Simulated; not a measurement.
# SiP2Mn, r2SCAN with spin-orbit coupling: a self-consistent calculation at fixed positions

Program: an electronic-structure code (development build), plane waves with its own PAW datasets. The cell is a known structure type with other elements put in, then strained and with its atoms displaced. It was generated, and needn't be a real material.

## Input

Lengths are in Å, energies in eV and positions fractional. Keys for the starting density, mixing and convergence are left out.

```yaml
crystal:
  lattice:
    - [-0.041423, 3.027366, 3.032557]
    - [3.107344, -0.21862, 3.209754]
    - [2.880865, 2.978084, 0.00786]
  atoms:
    - { symbol: Si, position: [0.49132, 0.490207, 0.485573] }
    - { symbol: P, position: [0.231014, 0.23028, 0.297513] }
    - { symbol: P, position: [0.763495, 0.720932, 0.786662] }
    - { symbol: Mn, position: [0.020083, 0.981402, 0.017188], spin: 4.5, spin_axis: [-0.00967, 0.70647, 0.70768] }
kpoints:
  mp_grid: { grid: [5, 5, 5], shift: [0.0, 0.5, 0.0] }
magnetization:
  noncollinear: true
  spin_orbit: true
scf:
  occupations: { method: cold, width: 0.0567 }
hamiltonian:
  pseudopotentials: { kind: paw_fr }
  xc: r2scan
basis:
  ecutwfc: 500
```

## Result

- Free energy: -6057.9356 eV per cell, -1514.4839 eV per atom (its zero depends on the PAW datasets)
- Energy extrapolated to zero smearing: -6057.9356 eV per cell
- Valence electrons: 29
- k-points at the start of the run: 125
- Spin: spinor wavefunctions
- Total spin moment of the cell: about (0.0, 2.6, 2.6) μB

Electrons near each atom are the smooth valence density's integral over a sphere (radii in Å: Si 1.40, P 1.39, Mn 1.40). The spheres may overlap, only waves up to 11 Å⁻¹ are summed, and the values aren't ionic charges. The spin moments are the program's own, under a smooth weight round each atom that overlaps its neighbours', so an atom can show some of a neighbour's spin and they needn't add up to the total.

| Atom | Electrons | Spin moment (x, y, z), μB |
|---|---|---|
| Si 1 | 3.32 | 0.00, 0.04, 0.04 |
| P 2 | 4.60 | 0.00, -0.06, -0.06 |
| P 3 | 4.61 | 0.00, -0.06, -0.06 |
| Mn 4 | 14.28 | -0.03, 2.48, 2.48 |

Long-wave Fourier components of the smooth valence density, as the integral over the cell of the density times exp(-iG·r), in electrons:

| h k l | d, Å | Re | Im |
|---|---|---|---|
| 0 1 0 | 3.797 | 9.70 | 1.22 |
| 1 0 0 | 3.520 | 10.2 | -1.51 |
| 1 1 1 | 3.456 | 9.51 | -1.59 |
| 0 0 1 | 3.438 | 9.52 | -1.28 |
| 1 1 0 | 3.110 | 7.96 | -0.64 |
| 1 0 1 | 3.100 | 7.71 | -1.33 |
| 0 1 1 | 3.003 | 7.83 | 0.69 |
| 1 -1 0 | 2.255 | 9.77 | -2.22 |
| 0 1 -1 | 2.253 | 9.65 | 2.40 |
| 1 2 1 | 2.224 | 9.78 | 0.13 |
| 2 1 1 | 2.142 | 8.89 | -1.99 |
| 1 0 -1 | 2.101 | 8.80 | 0.09 |
| 1 1 2 | 2.071 | 8.30 | -2.00 |
| 1 -1 1 | 1.950 | 6.96 | -2.55 |

This state isn't known to be the ground state.
